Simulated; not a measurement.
# ZrTe, a composed functional: a self-consistent calculation at fixed positions

Program: an electronic-structure code (development build), plane waves with its own PAW datasets. The cell is a known structure type with other elements put in, at an estimated volume. It was generated, and needn't be a real material.

## Input

Lengths are in Å, energies in eV and positions fractional. Keys for the starting density, mixing and convergence are left out.

```yaml
crystal:
  lattice:
    - [0.0, 3.00561, 3.00561]
    - [3.00561, 0.0, 3.00561]
    - [3.00561, 3.00561, 0.0]
  atoms:
    - { symbol: Zr, position: [0.0, 0.0, 0.0] }
    - { symbol: Te, position: [0.5, 0.5, 0.5] }
kpoints:
  mp_grid: { grid: [3, 3, 3], shift: [0, 0, 0] }
magnetization:
  spin_polarized: false
scf:
  occupations: { method: fermi_dirac }
hamiltonian:
  pseudopotentials: { kind: paw }
  xc:
    exchange: pbe
    correlation: pbe
    exx: [{ coeff: 0.39, omega: 0.584 }, { coeff: 0.118 }]
basis:
  ecutwfc: 420
```

## Result

The hybrid ran on the mesh above. Its free energy and density were then corrected to a 5×5×5 mesh, by adding the change that a PBE run showed between the two meshes.

- Free energy: -11174.6338 eV per cell, -5587.3169 eV per atom (its zero depends on the PAW datasets)
- Valence electrons: 28
- k-points at the start of the run: 4
- Spin: not polarised

Electrons near each atom are the smooth valence density's integral over a sphere (radii in Å: Zr 1.40, Te 1.40). The spheres may overlap, only waves up to 11 Å⁻¹ are summed, and the values aren't ionic charges.

| Atom | Electrons |
|---|---|
| Zr 1 | 9.85 |
| Te 2 | 14.26 |

Long-wave Fourier components of the smooth valence density, as the integral over the cell of the density times exp(-iG·r), in electrons:

| h k l | d, Å | Re | Im |
|---|---|---|---|
| 0 0 1 | 3.471 | -3.75 | 0.00 |
| 0 1 0 | 3.471 | -3.75 | 0.00 |
| 1 0 0 | 3.471 | -3.75 | 0.00 |
| 1 1 1 | 3.471 | -3.75 | 0.00 |
| 0 1 1 | 3.006 | 15.2 | 0.00 |
| 1 0 1 | 3.006 | 15.2 | 0.00 |
| 1 1 0 | 3.006 | 15.2 | 0.00 |
| 0 1 -1 | 2.125 | 10.0 | 0.00 |
| 1 0 -1 | 2.125 | 10.0 | 0.00 |
| 1 1 2 | 2.125 | 10.0 | 0.00 |
| 1 -1 0 | 2.125 | 10.0 | 0.00 |
| 1 2 1 | 2.125 | 10.0 | 0.00 |
| 2 1 1 | 2.125 | 10.0 | 0.00 |
| 0 1 2 | 1.812 | -2.60 | 0.00 |

This state isn't known to be the ground state.
